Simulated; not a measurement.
# PdGa2Se4, a composed functional: a self-consistent calculation at fixed positions

Program: an electronic-structure code (development build), plane waves with its own PAW datasets. The cell is a known structure type with other elements put in, then strained and with its atoms displaced. It was generated, and needn't be a real material.

## Input

Lengths are in Å, energies in eV and positions fractional. Keys for the starting density, mixing and convergence are left out.

```yaml
crystal:
  lattice:
    - [0.011766, 5.409636, -0.012653]
    - [5.583973, 0.011766, -0.077093]
    - [2.869492, 2.722456, -5.302398]
  atoms:
    - { symbol: Pd, position: [0.980375, 0.000874, 0.055412] }
    - { symbol: Ga, position: [0.494993, 0.504567, 0.989876] }
    - { symbol: Ga, position: [0.795179, 0.260685, 0.535994] }
    - { symbol: Se, position: [0.349483, 0.402529, 0.795367] }
    - { symbol: Se, position: [0.597644, 0.126533, 0.300674] }
    - { symbol: Se, position: [0.821653, 0.797022, 0.753987] }
    - { symbol: Se, position: [0.140361, 0.557543, 0.308902] }
kpoints:
  mp_grid: { grid: [4, 4, 4], shift: [0.5, 0.0, 0.0] }
magnetization:
  spin_polarized: false
scf:
  occupations: { method: fermi_dirac }
  lower_state_search: "off"
hamiltonian:
  pseudopotentials: { kind: paw }
  xc: { exchange: { pbe: 0.74, b88: 0.26 }, correlation: pbesol }
basis:
  ecutwfc: 420
```

## Result

- Free energy: -36479.8948 eV per cell, -5211.4135 eV per atom (its zero depends on the PAW datasets)
- Energy extrapolated to zero smearing: -36479.8187 eV per cell
- Valence electrons: 108
- k-points at the start of the run: 32
- Spin: not polarised

Electrons near each atom are the smooth valence density's integral over a sphere (radii in Å: Pd 1.40, Ga 1.40, Se 1.40). The spheres may overlap, only waves up to 11 Å⁻¹ are summed, and the values aren't ionic charges.

| Atom | Electrons |
|---|---|
| Pd 1 | 17.25 |
| Ga 2 | 13.48 |
| Ga 3 | 12.57 |
| Se 4 | 15.40 |
| Se 5 | 15.09 |
| Se 6 | 15.54 |
| Se 7 | 15.49 |

Long-wave Fourier components of the smooth valence density, as its integral over the cell times exp(-iG·r), in electrons:

| h k l | d, Å | Re | Im |
|---|---|---|---|
| 0 0 1 | 5.256 | 9.64 | -0.99 |
| 0 1 1 | 4.987 | -5.41 | 0.37 |
| 0 1 0 | 4.875 | -7.04 | -10.4 |
| 1 0 1 | 4.819 | -7.39 | -14.6 |
| 1 0 0 | 4.801 | 2.54 | 10.5 |
| 1 1 1 | 3.893 | 19.1 | -4.75 |
| 1 -1 0 | 3.877 | 14.8 | 10.7 |
| 1 1 2 | 3.162 | 17.8 | -49.8 |
| 1 -1 -1 | 3.144 | 38.1 | -35.7 |
| 1 -1 1 | 3.096 | 40.7 | 34.7 |
| 1 1 0 | 3.095 | 16.3 | 38.4 |
| 0 1 2 | 3.005 | 5.96 | -25.1 |
| 1 0 2 | 2.947 | 15.5 | -5.99 |
| 1 0 -1 | 2.935 | 2.58 | -4.98 |

This state isn't known to be the ground state.
